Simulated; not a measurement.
# Mn8Sm6, a composed functional: a self-consistent calculation at fixed positions

Program: an electronic-structure code (development build), plane waves with its own PAW datasets. The cell is a known structure type with other elements put in, at an estimated volume. It was generated, and needn't be a real material.

## Input

Lengths are in Å, energies in eV and positions fractional. Keys for the starting density, mixing and convergence are left out.

```yaml
crystal:
  lattice:
    - [-4.006203, 4.006203, 4.006203]
    - [4.006203, -4.006203, 4.006203]
    - [4.006203, 4.006203, -4.006203]
  atoms:
    - { symbol: Mn, position: [0.144, 0.144, 0.144] }
    - { symbol: Mn, position: [0.856, 0.5, 0.0] }
    - { symbol: Mn, position: [0.5, 0.0, 0.356] }
    - { symbol: Mn, position: [0.0, 0.856, 0.5] }
    - { symbol: Mn, position: [0.356, 0.5, 0.0] }
    - { symbol: Mn, position: [0.644, 0.644, 0.644] }
    - { symbol: Mn, position: [0.0, 0.356, 0.5] }
    - { symbol: Mn, position: [0.5, 0.0, 0.856] }
    - { symbol: Sm, position: [0.25, 0.625, 0.375] }
    - { symbol: Sm, position: [0.375, 0.25, 0.625] }
    - { symbol: Sm, position: [0.75, 0.875, 0.125] }
    - { symbol: Sm, position: [0.125, 0.75, 0.875] }
    - { symbol: Sm, position: [0.625, 0.375, 0.25] }
    - { symbol: Sm, position: [0.875, 0.125, 0.75] }
kpoints:
  mp_grid: { grid: [3, 3, 3], shift: [0.0, 0.0, 0.0] }
magnetization:
  spin_polarized: false
scf:
  occupations: { method: fermi_dirac }
hamiltonian:
  pseudopotentials: { kind: paw }
  xc: { exchange: r2scan, correlation: pbe }
basis:
  ecutwfc: 500
```

## Result

- Free energy: -80721.3723 eV per cell, -5765.8123 eV per atom (its zero depends on the PAW datasets)
- Energy extrapolated to zero smearing: -80720.7597 eV per cell
- Valence electrons: 216
- k-points at the start of the run: 14 (the crystal's symmetry wasn't imposed)
- Spin: not polarised

Electrons near each atom are the smooth valence density's integral over a sphere (radii in Å: Mn 1.40, Sm 1.40). The spheres may overlap, only waves up to 11 Å⁻¹ are summed, and the values aren't ionic charges.

| Atom | Electrons |
|---|---|
| Mn 1 | 14.49 |
| Mn 2 | 14.50 |
| Mn 3 | 14.50 |
| Mn 4 | 14.50 |
| Mn 5 | 14.50 |
| Mn 6 | 14.49 |
| Mn 7 | 14.50 |
| Mn 8 | 14.50 |
| Sm 9 | 14.04 |
| Sm 10 | 14.04 |
| Sm 11 | 14.04 |
| Sm 12 | 14.04 |
| Sm 13 | 14.04 |
| Sm 14 | 14.04 |

Long-wave Fourier components of the smooth valence density, as its integral over the cell times exp(-iG·r), in electrons:

| h k l | d, Å | Re | Im |
|---|---|---|---|
| 0 1 1 | 3.271 | -8.39 | 5.20 |
| 0 1 -2 | 3.271 | -8.41 | 5.22 |
| 0 2 -1 | 3.271 | 8.41 | 5.22 |
| 1 0 1 | 3.271 | -8.39 | 5.20 |
| 1 0 -2 | 3.271 | 8.41 | -5.22 |
| 1 1 0 | 3.271 | -8.39 | 5.20 |
| 1 1 -2 | 3.271 | 8.37 | -5.23 |
| 1 -2 0 | 3.271 | -8.41 | 5.22 |
| 1 -2 1 | 3.271 | 8.37 | -5.23 |
| 2 0 -1 | 3.271 | -8.41 | -5.22 |
| 2 -1 0 | 3.271 | 8.41 | 5.22 |
| 2 -1 -1 | 3.271 | 8.37 | 5.23 |
| 0 0 2 | 2.833 | 14.3 | 0.03 |
| 0 2 0 | 2.833 | 14.3 | 0.03 |

This state isn't known to be the ground state.
